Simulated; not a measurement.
# Si7Mo2P2, r2SCAN: a self-consistent calculation at fixed positions

Program: an electronic-structure code (development build), plane waves with its own PAW datasets. The cell is a known structure type with other elements put in, then strained and with its atoms displaced. It was generated, and needn't be a real material.

## Input

Lengths are in Å, energies in eV and positions fractional. Keys for the starting density, mixing and convergence are left out.

```yaml
crystal:
  lattice:
    - [3.897185, 5.047139, -0.002514]
    - [3.894296, -5.044907, -0.002238]
    - [1.172496, 0.000477, -5.204612]
  atoms:
    - { symbol: Si, position: [0.997278, 0.015556, 0.007526] }
    - { symbol: Si, position: [0.376455, 0.077126, 0.295856] }
    - { symbol: Si, position: [0.919765, 0.620627, 0.712589] }
    - { symbol: Si, position: [0.611562, 0.914719, 0.724156] }
    - { symbol: Si, position: [0.078727, 0.3857, 0.28838] }
    - { symbol: Mo, position: [0.290123, 0.680723, 0.509284] }
    - { symbol: Mo, position: [0.705665, 0.300513, 0.519046] }
    - { symbol: P, position: [0.209565, 0.221829, 0.109588] }
    - { symbol: P, position: [0.793884, 0.794963, 0.860793] }
    - { symbol: Si, position: [0.3611, 0.400505, 0.7628] }
    - { symbol: Si, position: [0.6073, 0.608168, 0.22373] }
kpoints:
  mp_grid: { grid: [3, 3, 4], shift: [0.0, 0.0, 0.0] }
magnetization:
  spin_polarized: false
scf:
  occupations: { method: tetrahedron }
  lower_state_search: "off"
hamiltonian:
  pseudopotentials: { kind: paw }
  xc: r2scan
basis:
  ecutwfc: 500
```

## Result

- Free energy: -15904.6941 eV per cell, -1445.8813 eV per atom (its zero depends on the PAW datasets)
- Valence electrons: 66
- k-points at the start of the run: 19
- Spin: not polarised

Electrons near each atom are the smooth valence density's integral over a sphere (radii in Å: Si 1.40, Mo 1.40, P 1.39). The spheres may overlap, only waves up to 11 Å⁻¹ are summed, and the values aren't ionic charges.

| Atom | Electrons |
|---|---|
| Si 1 | 4.11 |
| Si 2 | 3.74 |
| Si 3 | 4.19 |
| Si 4 | 4.11 |
| Si 5 | 4.08 |
| Mo 6 | 12.92 |
| Mo 7 | 12.69 |
| P 8 | 6.44 |
| P 9 | 6.36 |
| Si 10 | 3.81 |
| Si 11 | 3.40 |

Long-wave Fourier components of the smooth valence density, as its integral over the cell times exp(-iG·r), in electrons:

| h k l | d, Å | Re | Im |
|---|---|---|---|
| 1 0 0 | 6.073 | -4.65 | -0.62 |
| 0 1 0 | 6.069 | -7.98 | -0.53 |
| 0 0 1 | 5.204 | -16.7 | 2.50 |
| 1 -1 0 | 5.046 | -6.71 | 2.03 |
| 1 0 1 | 4.348 | 1.37 | -0.29 |
| 0 1 1 | 4.347 | 4.18 | -0.58 |
| 1 1 0 | 3.800 | 9.49 | 1.47 |
| 1 0 -1 | 3.647 | 12.4 | 0.39 |
| 0 1 -1 | 3.646 | 13.6 | 0.37 |
| 1 -1 1 | 3.623 | 20.6 | -1.21 |
| 1 -1 -1 | 3.623 | 20.6 | 0.86 |
| 1 1 1 | 3.453 | -23.6 | -0.46 |
| 2 -1 0 | 3.077 | 12.9 | -0.61 |
| 1 -2 0 | 3.075 | 12.9 | -1.39 |

This state isn't known to be the ground state.
